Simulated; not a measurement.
# ONC2H5, a composed functional: a self-consistent calculation at fixed positions

Program: an electronic-structure code (development build), plane waves with its own PAW datasets. The system is an isolated atom, molecule or cluster in a periodic box.

## Input

Lengths are in Å, energies in eV and positions fractional. Keys for the starting density, mixing and convergence are left out.

```yaml
crystal:
  lattice:
    - [14.064319, 0.0, 0.0]
    - [0.0, 11.955239, 0.0]
    - [0.0, 0.0, 11.575823]
  atoms:
    - { symbol: O, position: [0.651085178, 0.464943944, 0.515668745] }
    - { symbol: "N", position: [0.554647908, 0.435682717, 0.51731084] }
    - { symbol: C, position: [0.494242267, 0.50569023, 0.484699233] }
    - { symbol: C, position: [0.386368458, 0.472723711, 0.481607577] }
    - { symbol: H, position: [0.653842418, 0.515438378, 0.579427685] }
    - { symbol: H, position: [0.50750558, 0.592775116, 0.460119572] }
    - { symbol: H, position: [0.367354902, 0.440019812, 0.56154078] }
    - { symbol: H, position: [0.375437862, 0.407224884, 0.420572315] }
    - { symbol: H, position: [0.346157582, 0.545187439, 0.453295534] }
kpoints:
  mp_grid: { grid: [1, 1, 1], shift: [0.0, 0.0, 0.0] }
magnetization:
  spin_polarized: false
scf:
  occupations: { method: fermi_dirac }
  lower_state_search: "off"
hamiltonian:
  pseudopotentials: { kind: paw }
  xc: { exchange: r2scan, correlation: pbe }
basis:
  ecutwfc: 500
```

## Result

- Free energy: -1534.8896 eV per cell, -170.5433 eV per atom (its zero depends on the PAW datasets)
- Energy extrapolated to zero smearing: -1534.8896 eV per cell
- Valence electrons: 24
- k-points at the start of the run: 1
- Spin: not polarised

Electrons near each atom are the smooth valence density's integral over a sphere (radii in Å: O 0.95, N 1.02, C 1.06, H 0.66). The spheres may overlap, only waves up to 11 Å⁻¹ are summed, and the values aren't ionic charges.

| Atom | Electrons |
|---|---|
| O 1 | 5.99 |
| N 2 | 5.52 |
| C 3 | 4.83 |
| C 4 | 4.68 |
| H 5 | 1.10 |
| H 6 | 0.88 |
| H 7 | 0.94 |
| H 8 | 0.91 |
| H 9 | 0.89 |

Long-wave Fourier components of the smooth valence density, as its integral over the cell times exp(-iG·r), in electrons:

| h k l | d, Å | Re | Im |
|---|---|---|---|
| 1 0 0 | 14.064 | -18.3 | 2.52 |
| 0 1 0 | 11.955 | -22.3 | -3.93 |
| 0 0 1 | 11.576 | -22.8 | 0.09 |
| 1 1 0 | 9.109 | 17.8 | 0.49 |
| 1 -1 0 | 9.109 | 16.1 | -5.32 |
| 1 0 1 | 8.938 | 16.0 | -2.46 |
| 1 0 -1 | 8.938 | 18.9 | -2.63 |
| 0 1 1 | 8.316 | 21.6 | 3.62 |
| 0 1 -1 | 8.316 | 20.8 | 3.85 |
| 1 1 1 | 7.158 | -16.0 | -0.14 |
| 1 1 -1 | 7.158 | -18.1 | -0.51 |
| 1 -1 1 | 7.158 | -13.6 | 4.89 |
| 1 -1 -1 | 7.158 | -16.9 | 5.49 |
| 2 0 0 | 7.032 | 6.05 | -2.77 |

This state isn't known to be the ground state.
